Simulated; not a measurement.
# P2H2I2, a composed functional: a self-consistent calculation at fixed positions

Program: an electronic-structure code (development build), plane waves with its own PAW datasets. The cell is a known structure type with other elements put in, at an estimated volume. It was generated, and needn't be a real material.

## Input

Lengths are in Å, energies in eV and positions fractional. Keys for the starting density, mixing and convergence are left out.

```yaml
crystal:
  lattice:
    - [4.482644, 0.0, 0.0]
    - [0.0, 4.482644, 0.0]
    - [0.0, 0.0, 7.304259]
  atoms:
    - { symbol: P, position: [0.0, 0.5, 0.19] }
    - { symbol: P, position: [0.5, 0.0, 0.81] }
    - { symbol: H, position: [0.0, 0.0, 0.0] }
    - { symbol: H, position: [0.5, 0.5, 0.0] }
    - { symbol: I, position: [0.0, 0.5, 0.68] }
    - { symbol: I, position: [0.5, 0.0, 0.32] }
kpoints:
  mp_grid: { grid: [4, 4, 3], shift: [0.5, 0.5, 0.0] }
magnetization:
  spin_polarized: false
scf:
  occupations: { method: fermi_dirac }
  lower_state_search: "off"
hamiltonian:
  pseudopotentials: { kind: paw }
  xc:
    exchange: { pbe: { weight: 1.0, kappa: 1.191, mu: 0.2235 } }
    correlation: { pbe: { weight: 1.0, beta: 0.0327 } }
basis:
  ecutwfc: 420
```

## Result

- Free energy: -16633.7843 eV per cell, -2772.2974 eV per atom (its zero depends on the PAW datasets)
- Energy extrapolated to zero smearing: -16633.7040 eV per cell
- Valence electrons: 46
- k-points at the start of the run: 6
- Spin: not polarised

Electrons near each atom are the smooth valence density's integral over a sphere (radii in Å: P 1.39, H 0.66, I 1.40). The spheres may overlap, only waves up to 11 Å⁻¹ are summed, and the values aren't ionic charges.

| Atom | Electrons |
|---|---|
| P 1 | 3.66 |
| P 2 | 3.66 |
| H 3 | 0.48 |
| H 4 | 0.48 |
| I 5 | 14.93 |
| I 6 | 14.93 |

Long-wave Fourier components of the smooth valence density, as its integral over the cell times exp(-iG·r), in electrons:

| h k l | d, Å | Re | Im |
|---|---|---|---|
| 0 0 1 | 7.304 | -8.13 | 0.00 |
| 0 1 1 | 3.821 | 0.00 | -17.2 |
| 0 1 -1 | 3.821 | 0.00 | 17.2 |
| 1 0 1 | 3.821 | 0.00 | 17.2 |
| 1 0 -1 | 3.821 | 0.00 | -17.2 |
| 0 0 2 | 3.652 | -16.7 | 0.00 |
| 1 1 0 | 3.170 | -23.3 | 0.00 |
| 1 -1 0 | 3.170 | -23.3 | 0.00 |
| 1 1 1 | 2.908 | 8.53 | 0.00 |
| 1 1 -1 | 2.908 | 8.53 | 0.00 |
| 1 -1 1 | 2.908 | 8.53 | 0.00 |
| 1 -1 -1 | 2.908 | 8.53 | 0.00 |
| 0 1 2 | 2.831 | 0.00 | 16.6 |
| 0 1 -2 | 2.831 | 0.00 | -16.6 |

This state isn't known to be the ground state.
